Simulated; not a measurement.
# Na4Pb2Br2, r2SCAN: a self-consistent calculation at fixed positions

Program: an electronic-structure code (development build), plane waves with its own PAW datasets. The cell is a known structure type with other elements put in, at an estimated volume. It was generated, and needn't be a real material.

## Input

Lengths are in Å, energies in eV and positions fractional. Keys for the starting density, mixing and convergence are left out.

```yaml
crystal:
  lattice:
    - [6.974646, 0.0, 0.0]
    - [0.0, 4.277306, 0.0]
    - [3.8e-05, 0.0, 7.211592]
  atoms:
    - { symbol: Na, position: [0.53302, 0.0, 0.74363] }
    - { symbol: Na, position: [0.99824, 0.5, 0.75634] }
    - { symbol: Na, position: [0.53302, 0.0, 0.25638] }
    - { symbol: Na, position: [0.99824, 0.5, 0.24366] }
    - { symbol: Pb, position: [0.17386, 0.0, 0.5] }
    - { symbol: Pb, position: [0.357, 0.5, 0.0] }
    - { symbol: Br, position: [0.68091, 0.5, 0.5] }
    - { symbol: Br, position: [0.85072, 0.0, 0.0] }
kpoints:
  mp_grid: { grid: [3, 4, 3], shift: [0.5, 0.5, 0.5] }
magnetization:
  spin_polarized: false
scf:
  occupations: { method: fermi_dirac, width: 0.0105 }
  lower_state_search: "off"
hamiltonian:
  pseudopotentials: { kind: paw }
  xc: r2scan
basis:
  ecutwfc: 500
```

## Result

- Free energy: -35386.6012 eV per cell, -4423.3252 eV per atom (its zero depends on the PAW datasets)
- Energy extrapolated to zero smearing: -35386.5994 eV per cell
- Valence electrons: 78
- k-points at the start of the run: 10
- Spin: not polarised

Electrons near each atom are the smooth valence density's integral over a sphere (radii in Å: Na 1.40, Pb 1.40, Br 1.40). The spheres may overlap, only waves up to 11 Å⁻¹ are summed, and the values aren't ionic charges.

| Atom | Electrons |
|---|---|
| Na 1 | 8.32 |
| Na 2 | 8.32 |
| Na 3 | 8.32 |
| Na 4 | 8.32 |
| Pb 5 | 12.01 |
| Pb 6 | 12.01 |
| Br 7 | 6.14 |
| Br 8 | 6.14 |

Long-wave Fourier components of the smooth valence density, as its integral over the cell times exp(-iG·r), in electrons:

| h k l | d, Å | Re | Im |
|---|---|---|---|
| 1 0 0 | 6.975 | -0.62 | -6.67 |
| 1 0 1 | 5.013 | -5.32 | 0.50 |
| 1 0 -1 | 5.013 | -5.32 | 0.50 |
| 0 1 1 | 3.679 | -11.2 | 0.00 |
| 0 1 -1 | 3.679 | -11.2 | 0.00 |
| 1 1 0 | 3.646 | -14.6 | 1.44 |
| 1 -1 0 | 3.646 | -14.6 | 1.44 |
| 0 0 2 | 3.606 | -2.87 | 0.00 |
| 2 0 0 | 3.487 | 16.4 | -3.28 |
| 1 1 1 | 3.254 | 1.87 | 19.1 |
| 1 -1 1 | 3.254 | 1.87 | 19.1 |
| 1 1 -1 | 3.254 | 1.87 | 19.1 |
| 1 -1 -1 | 3.254 | 1.87 | 19.1 |
| 1 0 2 | 3.203 | -1.01 | -10.5 |

This state isn't known to be the ground state.
